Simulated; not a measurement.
# LuKS2, a composed functional: a self-consistent calculation at fixed positions

Program: an electronic-structure code (development build), plane waves with its own PAW datasets. The cell is strained, with displaced atoms. It was generated, and needn't be a real material.

## Input

Lengths are in Å, energies in eV and positions fractional. Keys for the starting density, mixing and convergence are left out.

```yaml
crystal:
  lattice:
    - [3.949506, -0.004713, 0.020694]
    - [-1.978834, 3.399187, -0.002822]
    - [-1.937909, 1.150675, 7.235022]
  atoms:
    - { symbol: Lu, position: [0.511141, 0.521665, 0.5032] }
    - { symbol: K, position: [0.034732, 0.058528, 0.002891] }
    - { symbol: S, position: [0.195533, 0.714156, 0.733707] }
    - { symbol: S, position: [0.710038, 0.154181, 0.320949] }
kpoints:
  mp_grid: { grid: [3, 4, 2], shift: [0, 0, 0] }
magnetization:
  spin_polarized: false
scf:
  occupations: { method: fermi_dirac }
hamiltonian:
  pseudopotentials: { kind: paw }
  xc: { exchange: pbe, correlation: pbe, exx: { coeff: 0.325 } }
basis:
  ecutwfc: 420
```

## Result

The hybrid ran on the mesh above. Its free energy and density were then corrected to a 5×5×3 mesh, by adding the change that a PBE run showed between the two meshes.

- Free energy: -18081.9647 eV per cell, -4520.4912 eV per atom (its zero depends on the PAW datasets)
- Valence electrons: 46
- k-points at the start of the run: 14
- Spin: not polarised

Electrons near each atom are the smooth valence density's integral over a sphere (radii in Å: Lu 1.40, K 1.40, S 1.32). The spheres may overlap, only waves up to 11 Å⁻¹ are summed, and the values aren't ionic charges.

| Atom | Electrons |
|---|---|
| Lu 1 | 22.88 |
| K 2 | 7.91 |
| S 3 | 5.42 |
| S 4 | 5.55 |

Long-wave Fourier components of the smooth valence density, as its integral over the cell times exp(-iG·r), in electrons:

| h k l | d, Å | Re | Im |
|---|---|---|---|
| 0 0 1 | 7.242 | -17.9 | 0.89 |
| 0 0 2 | 3.621 | 18.9 | 1.08 |
| 1 0 0 | 3.375 | -12.5 | 0.17 |
| 1 -1 -1 | 3.373 | -12.4 | -0.63 |
| 0 1 0 | 3.354 | -11.7 | 0.98 |
| 1 -1 0 | 3.267 | 17.3 | 2.72 |
| 0 1 1 | 3.246 | 16.7 | -6.36 |
| 1 0 -1 | 3.244 | 17.9 | -4.72 |
| 1 0 1 | 2.903 | 26.4 | -2.06 |
| 1 -1 -2 | 2.884 | 26.2 | 3.78 |
| 0 1 -1 | 2.874 | 24.9 | -1.07 |
| 1 -1 1 | 2.696 | -9.49 | -0.78 |
| 0 1 2 | 2.682 | -10.1 | 1.18 |
| 1 0 -2 | 2.668 | -9.88 | 0.95 |

This state isn't known to be the ground state.
